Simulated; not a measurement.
# Cs2InNaF6, a composed functional: a self-consistent calculation at fixed positions

Program: an electronic-structure code (development build), plane waves with its own PAW datasets. The cell matches entry 1539079 of the Crystallography Open Database, at 0.995 times its volume per atom.

## Input

Lengths are in Å, energies in eV and positions fractional. Keys for the starting density, mixing and convergence are left out.

```yaml
crystal:
  lattice:
    - [0.0, 4.444835, 4.444835]
    - [4.444835, 0.0, 4.444835]
    - [4.444835, 4.444835, 0.0]
  atoms:
    - { symbol: Cs, position: [0.25, 0.25, 0.25] }
    - { symbol: Cs, position: [0.75, 0.75, 0.75] }
    - { symbol: In, position: [0.0, 0.0, 0.0] }
    - { symbol: Na, position: [0.5, 0.5, 0.5] }
    - { symbol: F, position: [0.771, 0.229, 0.229] }
    - { symbol: F, position: [0.229, 0.771, 0.229] }
    - { symbol: F, position: [0.229, 0.771, 0.771] }
    - { symbol: F, position: [0.771, 0.229, 0.771] }
    - { symbol: F, position: [0.229, 0.229, 0.771] }
    - { symbol: F, position: [0.771, 0.771, 0.229] }
kpoints:
  mp_grid: { grid: [2, 2, 2], shift: [0, 0, 0] }
magnetization:
  spin_polarized: false
scf:
  occupations: { method: fermi_dirac }
hamiltonian:
  pseudopotentials: { kind: paw }
  xc:
    exchange: pbe
    correlation: pbe
    exx: { coeff: 0.21, omega: 0.179 }
basis:
  ecutwfc: 420
```

## Result

The hybrid ran on the mesh above. Its free energy and density were then corrected to a 4×4×4 mesh, by adding the change that a PBE run showed between the two meshes.

- Free energy: -23297.4657 eV per cell, -2329.7466 eV per atom (its zero depends on the PAW datasets)
- Valence electrons: 82
- k-points at the start of the run: 3
- Spin: not polarised

Electrons near each atom are the smooth valence density's integral over a sphere (radii in Å: Cs 1.40, In 1.40, Na 1.40, F 0.96). The spheres may overlap, only waves up to 11 Å⁻¹ are summed, and the values aren't ionic charges.

| Atom | Electrons |
|---|---|
| Cs 1 | 6.71 |
| Cs 2 | 6.71 |
| In 3 | 11.92 |
| Na 4 | 8.26 |
| F 5 | 6.75 |
| F 6 | 6.75 |
| F 7 | 6.75 |
| F 8 | 6.75 |
| F 9 | 6.75 |
| F 10 | 6.75 |

Long-wave Fourier components of the smooth valence density, as its integral over the cell times exp(-iG·r), in electrons:

| h k l | d, Å | Re | Im |
|---|---|---|---|
| 0 0 1 | 5.133 | 7.61 | 0.00 |
| 0 1 0 | 5.133 | 7.61 | 0.00 |
| 1 0 0 | 5.133 | 7.61 | 0.00 |
| 1 1 1 | 5.133 | 7.61 | 0.00 |
| 0 1 1 | 4.445 | 19.9 | 0.00 |
| 1 0 1 | 4.445 | 19.9 | 0.00 |
| 1 1 0 | 4.445 | 19.9 | 0.00 |
| 1 2 1 | 3.143 | 10.5 | 0.00 |
| 2 1 1 | 3.143 | 10.5 | 0.00 |
| 0 1 -1 | 3.143 | 10.5 | 0.00 |
| 1 0 -1 | 3.143 | 10.5 | 0.00 |
| 1 1 2 | 3.143 | 10.5 | 0.00 |
| 1 -1 0 | 3.143 | 10.5 | 0.00 |
| 0 1 2 | 2.680 | -0.81 | 0.00 |

This state isn't known to be the ground state.
